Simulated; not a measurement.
# YErS2, PBE: a self-consistent calculation at fixed positions

Program: an electronic-structure code (development build), plane waves with its own PAW datasets. The cell is a known structure type with other elements put in, at an estimated volume. It was generated, and needn't be a real material.

## Input

Lengths are in Å, energies in eV and positions fractional. Keys for the starting density, mixing and convergence are left out.

```yaml
crystal:
  lattice:
    - [1.938173, 3.357012, 0.0]
    - [-1.938173, 3.357012, 0.0]
    - [-1.938173, 1.119001, 7.074849]
  atoms:
    - { symbol: "Y", position: [0.0, 0.0, 0.0] }
    - { symbol: Er, position: [0.5, 0.0, 0.5] }
    - { symbol: S, position: [0.23407, 0.53186, 0.70221] }
    - { symbol: S, position: [0.76593, 0.46814, 0.29779] }
kpoints:
  mp_grid: { grid: [5, 6, 3], shift: [0.0, 0.5, 0.0] }
magnetization:
  spin_polarized: false
scf:
  occupations: { method: fermi_dirac }
  lower_state_search: "off"
hamiltonian:
  pseudopotentials: { kind: paw }
  xc: pbe
basis:
  ecutwfc: 420
```

## Result

- Free energy: -17746.3932 eV per cell, -4436.5983 eV per atom (its zero depends on the PAW datasets)
- Energy extrapolated to zero smearing: -17746.1413 eV per cell
- Valence electrons: 45
- k-points at the start of the run: 45
- Spin: not polarised

Electrons near each atom are the smooth valence density's integral over a sphere (radii in Å: Y 1.40, Er 1.40, S 1.32). The spheres may overlap, only waves up to 11 Å⁻¹ are summed, and the values aren't ionic charges.

| Atom | Electrons |
|---|---|
| Y 1 | 8.73 |
| Er 2 | 20.20 |
| S 3 | 5.43 |
| S 4 | 5.43 |

Long-wave Fourier components of the smooth valence density, as its integral over the cell times exp(-iG·r), in electrons:

| h k l | d, Å | Re | Im |
|---|---|---|---|
| 0 0 1 | 7.075 | -13.9 | 0.00 |
| 0 0 2 | 3.537 | 16.6 | 0.00 |
| 0 1 1 | 3.316 | -9.11 | 0.00 |
| 1 1 0 | 3.316 | -9.11 | 0.00 |
| 1 0 0 | 3.316 | -9.11 | 0.00 |
| 0 1 0 | 3.201 | 14.9 | 0.00 |
| 1 1 1 | 3.201 | 14.9 | 0.00 |
| 1 0 -1 | 3.201 | 14.9 | 0.00 |
| 0 1 2 | 2.837 | 23.3 | 0.00 |
| 1 1 -1 | 2.837 | 23.3 | 0.00 |
| 1 0 1 | 2.837 | 23.3 | 0.00 |
| 1 1 2 | 2.633 | -6.89 | 0.00 |
| 0 1 -1 | 2.633 | -6.89 | 0.00 |
| 1 0 -2 | 2.633 | -6.89 | 0.00 |

This state isn't known to be the ground state.
